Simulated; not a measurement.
# Zn2CaSb2, r2SCAN: a self-consistent calculation at fixed positions

Program: an electronic-structure code (development build), plane waves with its own PAW datasets. The cell is disordered. It was generated, and needn't be a real material.

## Input

Lengths are in Å, energies in eV and positions fractional. Keys for the starting density, mixing and convergence are left out.

```yaml
crystal:
  lattice:
    - [4.635387, 0.097058, 0.08692]
    - [0.948693, 4.565146, 0.233386]
    - [0.770723, -0.331612, 6.598181]
  atoms:
    - { symbol: Zn, position: [0.244142, 0.624223, 0.320868] }
    - { symbol: Zn, position: [0.941028, 0.411811, 0.040029] }
    - { symbol: Ca, position: [0.396067, 0.78317, 0.838725] }
    - { symbol: Sb, position: [0.938031, 0.276554, 0.608784] }
    - { symbol: Sb, position: [0.657415, 0.010758, 0.294848] }
kpoints:
  mp_grid: { grid: [4, 4, 3], shift: [0.5, 0.0, 0.0] }
magnetization:
  spin_polarized: false
scf:
  occupations: { method: fermi_dirac }
  lower_state_search: "off"
hamiltonian:
  pseudopotentials: { kind: paw }
  xc: r2scan
basis:
  ecutwfc: 500
```

## Result

- Free energy: -21471.9179 eV per cell, -4294.3836 eV per atom (its zero depends on the PAW datasets)
- Energy extrapolated to zero smearing: -21471.8913 eV per cell
- Valence electrons: 64
- k-points at the start of the run: 24
- Spin: not polarised

Electrons near each atom are the smooth valence density's integral over a sphere (radii in Å: Zn 1.40, Ca 1.40, Sb 1.40). The spheres may overlap, only waves up to 11 Å⁻¹ are summed, and the values aren't ionic charges.

| Atom | Electrons |
|---|---|
| Zn 1 | 11.01 |
| Zn 2 | 11.04 |
| Ca 3 | 8.32 |
| Sb 4 | 13.05 |
| Sb 5 | 13.00 |

Long-wave Fourier components of the smooth valence density, as its integral over the cell times exp(-iG·r), in electrons:

| h k l | d, Å | Re | Im |
|---|---|---|---|
| 0 0 1 | 6.592 | -3.53 | -9.76 |
| 0 1 0 | 4.549 | -4.61 | -3.37 |
| 1 0 0 | 4.480 | 8.39 | 3.24 |
| 1 0 1 | 3.954 | 1.32 | 4.60 |
| 0 1 -1 | 3.754 | -10.9 | 5.89 |
| 0 1 1 | 3.734 | -0.49 | 1.95 |
| 1 1 0 | 3.622 | 0.66 | -7.41 |
| 1 0 -1 | 3.498 | -1.53 | -4.69 |
| 1 1 1 | 3.320 | 16.0 | -3.52 |
| 0 0 2 | 3.296 | -6.61 | 3.59 |
| 1 1 -1 | 3.046 | -27.8 | -10.9 |
| 1 -1 0 | 2.886 | -27.8 | 24.6 |
| 1 0 2 | 2.839 | 23.9 | -13.5 |
| 1 -1 1 | 2.734 | 1.91 | -0.26 |

This state isn't known to be the ground state.
